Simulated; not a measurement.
# Ti2As2Al2, PBE: a self-consistent calculation at fixed positions

Program: an electronic-structure code (development build), plane waves with its own PAW datasets. The cell is a known structure type with other elements put in, then strained and with its atoms displaced. It was generated, and needn't be a real material.

## Input

Lengths are in Å, energies in eV and positions fractional. Keys for the starting density, mixing and convergence are left out.

```yaml
crystal:
  lattice:
    - [-0.115557, 4.65973, -0.013272]
    - [3.160213, -0.078658, -0.021603]
    - [1.561005, 2.30671, -5.715202]
  atoms:
    - { symbol: Ti, position: [0.145664, 0.61689, 0.751944] }
    - { symbol: Ti, position: [0.847555, 0.349684, 0.254275] }
    - { symbol: As, position: [0.262692, 0.037291, 0.992368] }
    - { symbol: As, position: [0.752938, 0.000372, 0.001515] }
    - { symbol: Al, position: [0.266557, 0.328232, 0.416523] }
    - { symbol: Al, position: [0.737396, 0.742499, 0.582704] }
kpoints:
  mp_grid: { grid: [4, 6, 3], shift: [0.0, 0.5, 0.0] }
magnetization:
  spin_polarized: false
scf:
  occupations: { method: fermi_dirac, width: 0.0216 }
  lower_state_search: "off"
hamiltonian:
  pseudopotentials: { kind: paw }
  xc: pbe
basis:
  ecutwfc: 420
```

## Result

- Free energy: -15784.1822 eV per cell, -2630.6970 eV per atom (its zero depends on the PAW datasets)
- Energy extrapolated to zero smearing: -15784.1804 eV per cell
- Valence electrons: 60
- k-points at the start of the run: 36
- Spin: not polarised

Electrons near each atom are the smooth valence density's integral over a sphere (radii in Å: Ti 1.40, As 1.40, Al 1.40). The spheres may overlap, only waves up to 11 Å⁻¹ are summed, and the values aren't ionic charges.

| Atom | Electrons |
|---|---|
| Ti 1 | 11.80 |
| Ti 2 | 11.74 |
| As 3 | 14.83 |
| As 4 | 14.88 |
| Al 5 | 2.44 |
| Al 6 | 2.47 |

Long-wave Fourier components of the smooth valence density, as its integral over the cell times exp(-iG·r), in electrons:

| h k l | d, Å | Re | Im |
|---|---|---|---|
| 0 0 1 | 5.697 | 22.9 | 0.50 |
| 1 0 1 | 4.319 | 13.8 | 0.04 |
| 1 0 0 | 4.300 | 10.1 | 0.27 |
| 0 1 1 | 3.053 | 8.82 | -2.93 |
| 0 1 0 | 3.032 | 9.81 | -3.39 |
| 1 0 2 | 2.952 | -7.42 | 0.16 |
| 1 0 -1 | 2.934 | -12.4 | -0.41 |
| 0 0 2 | 2.849 | 5.74 | 1.32 |
| 1 -1 0 | 2.675 | -11.1 | 1.36 |
| 1 1 1 | 2.555 | -14.2 | -1.13 |
| 0 1 2 | 2.445 | 25.5 | -0.86 |
| 1 -1 -1 | 2.429 | 2.01 | -0.07 |
| 1 -1 1 | 2.414 | 0.69 | 0.26 |
| 0 1 -1 | 2.412 | 25.7 | -1.20 |

This state isn't known to be the ground state.
